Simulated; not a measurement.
# Si4O8, a composed functional: a self-consistent calculation at fixed positions

Program: an electronic-structure code (development build), plane waves with its own PAW datasets. The cell matches entry 8104536 of the Crystallography Open Database, at 0.972 times its volume per atom.

## Input

Lengths are in Å, energies in eV and positions fractional. Keys for the starting density, mixing and convergence are left out.

```yaml
crystal:
  lattice:
    - [4.33702545, 2.48848971, 0.0]
    - [4.33702545, -2.48848971, 0.0]
    - [0.0, 0.0, -8.13613295]
  atoms:
    - { symbol: Si, position: [0.7151, 0.6211, 0.8121] }
    - { symbol: Si, position: [0.2849, 0.3789, 0.3121] }
    - { symbol: Si, position: [0.6211, 0.7151, 0.1879] }
    - { symbol: Si, position: [0.3789, 0.2849, 0.6879] }
    - { symbol: O, position: [0.3315, 0.3315, 0.5] }
    - { symbol: O, position: [0.6685, 0.6685, 0.0] }
    - { symbol: O, position: [0.5714, 0.4286, 0.75] }
    - { symbol: O, position: [0.4286, 0.5714, 0.25] }
    - { symbol: O, position: [0.5711, 0.9359, 0.7208] }
    - { symbol: O, position: [0.4289, 0.0641, 0.2208] }
    - { symbol: O, position: [0.9359, 0.5711, 0.2792] }
    - { symbol: O, position: [0.0641, 0.4289, 0.7792] }
kpoints:
  mp_grid: { grid: [4, 4, 3], shift: [0.0, 0.0, 0.0] }
magnetization:
  spin_polarized: false
scf:
  occupations: { method: fermi_dirac }
  lower_state_search: "off"
hamiltonian:
  pseudopotentials: { kind: paw }
  xc:
    exchange: { pbe: { weight: 1.0, kappa: 0.504, mu: 0.1678 } }
    correlation: pbe
basis:
  ecutwfc: 420
```

## Result

- Free energy: -7009.4870 eV per cell, -584.1239 eV per atom (its zero depends on the PAW datasets)
- Energy extrapolated to zero smearing: -7009.4870 eV per cell
- Valence electrons: 64
- k-points at the start of the run: 14
- Spin: not polarised

Electrons near each atom are the smooth valence density's integral over a sphere (radii in Å: Si 1.40, O 0.95). The spheres may overlap, only waves up to 11 Å⁻¹ are summed, and the values aren't ionic charges.

| Atom | Electrons |
|---|---|
| Si 1 | 8.80 |
| Si 2 | 8.80 |
| Si 3 | 8.80 |
| Si 4 | 8.80 |
| O 5 | 6.09 |
| O 6 | 6.09 |
| O 7 | 6.09 |
| O 8 | 6.09 |
| O 9 | 6.10 |
| O 10 | 6.10 |
| O 11 | 6.10 |
| O 12 | 6.10 |

Long-wave Fourier components of the smooth valence density, as its integral over the cell times exp(-iG·r), in electrons:

| h k l | d, Å | Re | Im |
|---|---|---|---|
| 1 1 0 | 4.337 | -20.1 | 0.00 |
| 0 1 0 | 4.317 | -18.2 | 0.00 |
| 1 0 0 | 4.317 | -18.2 | 0.00 |
| 0 0 2 | 4.068 | -24.4 | 0.00 |
| 1 1 1 | 3.827 | 0.00 | -11.0 |
| 1 1 -1 | 3.827 | 0.00 | -11.0 |
| 0 1 1 | 3.813 | 5.69 | 9.32 |
| 0 1 -1 | 3.813 | -5.69 | 9.32 |
| 1 0 1 | 3.813 | -5.69 | 9.32 |
| 1 0 -1 | 3.813 | 5.69 | 9.32 |
| 1 1 2 | 2.967 | 4.39 | 0.00 |
| 1 1 -2 | 2.967 | 4.39 | 0.00 |
| 0 1 2 | 2.961 | 4.71 | -6.55 |
| 0 1 -2 | 2.961 | 4.71 | 6.55 |

This state isn't known to be the ground state.
